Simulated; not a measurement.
# Cu2S6Ta2, r2SCAN: a self-consistent calculation at fixed positions

Program: an electronic-structure code (development build), plane waves with its own PAW datasets. The cell is a known structure type with other elements put in, then strained and with its atoms displaced. It was generated, and needn't be a real material.

## Input

Lengths are in Å, energies in eV and positions fractional. Keys for the starting density, mixing and convergence are left out.

```yaml
crystal:
  lattice:
    - [3.2933, -0.009116, -0.001506]
    - [1.665637, -7.014897, -0.026109]
    - [0.003456, -0.027946, -7.548353]
  atoms:
    - { symbol: Cu, position: [0.086788, 0.016554, 0.77116] }
    - { symbol: Cu, position: [0.010092, 0.012787, 0.254821] }
    - { symbol: S, position: [0.93809, 0.1818, 0.014276] }
    - { symbol: S, position: [0.142145, 0.800445, 0.496961] }
    - { symbol: S, position: [0.665832, 0.635289, 0.835933] }
    - { symbol: S, position: [0.299979, 0.367852, 0.359525] }
    - { symbol: Ta, position: [0.228586, 0.512029, 0.987787] }
    - { symbol: Ta, position: [0.715185, 0.549404, 0.546594] }
    - { symbol: S, position: [0.721609, 0.669246, 0.18498] }
    - { symbol: S, position: [0.319733, 0.360704, 0.686246] }
kpoints:
  mp_grid: { grid: [6, 3, 3], shift: [0.0, 0.0, 0.5] }
magnetization:
  spin_polarized: false
scf:
  occupations: { method: fermi_dirac }
  lower_state_search: "off"
hamiltonian:
  pseudopotentials: { kind: paw }
  xc: r2scan
basis:
  ecutwfc: 500
```

## Result

- Free energy: -38589.3925 eV per cell, -3858.9393 eV per atom (its zero depends on the PAW datasets)
- Energy extrapolated to zero smearing: -38589.3695 eV per cell
- Valence electrons: 100
- k-points at the start of the run: 28
- Spin: not polarised

Electrons near each atom are the smooth valence density's integral over a sphere (radii in Å: Cu 1.40, S 1.32, Ta 1.40). The spheres may overlap, only waves up to 11 Å⁻¹ are summed, and the values aren't ionic charges.

| Atom | Electrons |
|---|---|
| Cu 1 | 18.31 |
| Cu 2 | 18.42 |
| S 3 | 5.45 |
| S 4 | 5.57 |
| S 5 | 6.16 |
| S 6 | 5.41 |
| Ta 7 | 11.66 |
| Ta 8 | 11.69 |
| S 9 | 5.48 |
| S 10 | 5.74 |

Long-wave Fourier components of the smooth valence density, as the integral over the cell of the density times exp(-iG·r), in electrons:

| h k l | d, Å | Re | Im |
|---|---|---|---|
| 0 0 1 | 7.548 | 1.72 | 3.86 |
| 0 1 0 | 7.010 | 5.00 | 1.75 |
| 0 1 1 | 5.155 | 2.62 | -8.74 |
| 0 1 -1 | 5.118 | 1.59 | 0.73 |
| 0 0 2 | 3.774 | -16.4 | 2.82 |
| 0 2 0 | 3.505 | 36.5 | -11.5 |
| 0 1 2 | 3.333 | -35.2 | 10.6 |
| 0 1 -2 | 3.313 | -38.1 | -1.58 |
| 1 1 0 | 3.210 | 24.7 | -11.6 |
| 1 0 0 | 3.202 | 27.5 | -9.98 |
| 0 2 1 | 3.188 | 4.54 | -3.85 |
| 0 2 -1 | 3.170 | 1.40 | -9.78 |
| 1 1 1 | 2.957 | 8.69 | 2.36 |
| 1 1 -1 | 2.951 | -7.29 | 6.72 |

This state isn't known to be the ground state.
